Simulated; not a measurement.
# Eu2O2I2, r2SCAN: a self-consistent calculation at fixed positions

Program: an electronic-structure code (development build), plane waves with its own PAW datasets. The cell is a known structure type with other elements put in, at an estimated volume. It was generated, and needn't be a real material.

## Input

Lengths are in Å, energies in eV and positions fractional. Keys for the starting density, mixing and convergence are left out.

```yaml
crystal:
  lattice:
    - [4.140657, 0.0, 0.0]
    - [0.0, 4.140657, 0.0]
    - [0.0, 0.0, 9.284556]
  atoms:
    - { symbol: Eu, position: [0.0, 0.5, 0.131] }
    - { symbol: Eu, position: [0.5, 0.0, 0.869] }
    - { symbol: O, position: [0.0, 0.0, 0.0] }
    - { symbol: O, position: [0.5, 0.5, 0.0] }
    - { symbol: I, position: [0.0, 0.5, 0.672] }
    - { symbol: I, position: [0.5, 0.0, 0.328] }
kpoints:
  mp_grid: { grid: [4, 4, 2], shift: [0.5, 0.5, 0.5] }
magnetization:
  spin_polarized: false
scf:
  occupations: { method: fermi_dirac }
  lower_state_search: "off"
hamiltonian:
  pseudopotentials: { kind: paw }
  xc: r2scan
basis:
  ecutwfc: 500
```

## Result

- Free energy: -33748.7463 eV per cell, -5624.7910 eV per atom (its zero depends on the PAW datasets)
- Energy extrapolated to zero smearing: -33748.4853 eV per cell
- Valence electrons: 80
- k-points at the start of the run: 3
- Spin: not polarised

Electrons near each atom are the smooth valence density's integral over a sphere (radii in Å: Eu 1.40, O 0.95, I 1.40). The spheres may overlap, only waves up to 11 Å⁻¹ are summed, and the values aren't ionic charges.

| Atom | Electrons |
|---|---|
| Eu 1 | 14.59 |
| Eu 2 | 14.59 |
| O 3 | 5.65 |
| O 4 | 5.65 |
| I 5 | 15.12 |
| I 6 | 15.12 |

Long-wave Fourier components of the smooth valence density, as its integral over the cell times exp(-iG·r), in electrons:

| h k l | d, Å | Re | Im |
|---|---|---|---|
| 0 0 1 | 9.285 | 18.0 | 0.00 |
| 0 0 2 | 4.642 | -5.82 | 0.00 |
| 0 1 1 | 3.782 | 0.00 | -4.68 |
| 0 1 -1 | 3.782 | 0.00 | 4.68 |
| 1 0 1 | 3.782 | 0.00 | 4.68 |
| 1 0 -1 | 3.782 | 0.00 | -4.68 |
| 0 0 3 | 3.095 | 14.5 | 0.00 |
| 0 1 2 | 3.090 | 0.00 | 36.8 |
| 0 1 -2 | 3.090 | 0.00 | -36.8 |
| 1 0 2 | 3.090 | 0.00 | -36.8 |
| 1 0 -2 | 3.090 | 0.00 | 36.8 |
| 1 1 0 | 2.928 | -29.4 | 0.00 |
| 1 -1 0 | 2.928 | -29.4 | 0.00 |
| 1 1 1 | 2.792 | 5.39 | 0.00 |

A later search on this cell and these settings reached a state 238 meV per atom lower, so the state above isn't the ground state.
